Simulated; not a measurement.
# Co2Rb2Br5, r2SCAN: a self-consistent calculation at fixed positions

Program: an electronic-structure code (development build), plane waves with its own PAW datasets. The cell is a crystal's, with a point defect. It was generated, and needn't be a real material.

## Input

Lengths are in Å, energies in eV and positions fractional. Keys for the starting density, mixing and convergence are left out.

```yaml
crystal:
  lattice:
    - [3.741038, 6.29191, 0.000779]
    - [-3.728061, 6.284417, -0.033425]
    - [0.029216, -0.016099, 6.228995]
  atoms:
    - { symbol: Co, position: [0.002416, 0.001514, 0.982578] }
    - { symbol: Co, position: [0.999167, 0.982022, 0.48834] }
    - { symbol: Rb, position: [0.333126, 0.330784, 0.7303] }
    - { symbol: Rb, position: [0.684451, 0.669869, 0.257358] }
    - { symbol: Br, position: [0.150414, 0.693868, 0.242203] }
    - { symbol: Br, position: [0.296238, 0.847346, 0.771723] }
    - { symbol: Br, position: [0.146599, 0.158593, 0.258896] }
    - { symbol: Br, position: [0.838729, 0.321276, 0.749178] }
    - { symbol: Br, position: [0.676713, 0.151173, 0.232347] }
kpoints:
  mp_grid: { grid: [3, 3, 3], shift: [0.0, 0.5, 0.0] }
magnetization:
  spin_polarized: false
scf:
  occupations: { method: fermi_dirac }
  lower_state_search: "off"
hamiltonian:
  pseudopotentials: { kind: paw }
  xc: r2scan
basis:
  ecutwfc: 500
```

## Result

- Free energy: -30790.2705 eV per cell, -3421.1412 eV per atom (its zero depends on the PAW datasets)
- Energy extrapolated to zero smearing: -30790.1344 eV per cell
- Valence electrons: 87
- k-points at the start of the run: 14
- Spin: not polarised

Electrons near each atom are the smooth valence density's integral over a sphere (radii in Å: Co 1.39, Rb 1.40, Br 1.40). The spheres may overlap, only waves up to 11 Å⁻¹ are summed, and the values aren't ionic charges.

| Atom | Electrons |
|---|---|
| Co 1 | 16.40 |
| Co 2 | 16.26 |
| Rb 3 | 7.42 |
| Rb 4 | 7.43 |
| Br 5 | 6.15 |
| Br 6 | 6.19 |
| Br 7 | 6.17 |
| Br 8 | 6.11 |
| Br 9 | 6.11 |

Long-wave Fourier components of the smooth valence density, as its integral over the cell times exp(-iG·r), in electrons:

| h k l | d, Å | Re | Im |
|---|---|---|---|
| 1 0 0 | 6.428 | 30.7 | -4.60 |
| 0 1 0 | 6.416 | 29.7 | -3.11 |
| 1 1 0 | 6.288 | 33.8 | -3.07 |
| 0 0 1 | 6.229 | 0.10 | -5.33 |
| 0 1 -1 | 4.493 | -6.67 | 1.74 |
| 1 0 1 | 4.485 | 7.74 | -2.44 |
| 1 0 -1 | 4.461 | -7.81 | 2.37 |
| 0 1 1 | 4.446 | 8.62 | -3.32 |
| 1 1 -1 | 4.437 | -0.12 | -5.50 |
| 1 1 1 | 4.414 | 2.99 | 1.34 |
| 1 -1 0 | 3.734 | 26.4 | -3.14 |
| 2 1 0 | 3.659 | 33.7 | -2.29 |
| 1 2 0 | 3.652 | 33.3 | 2.47 |
| 1 -1 1 | 3.216 | -1.69 | -1.45 |

This state isn't known to be the ground state.
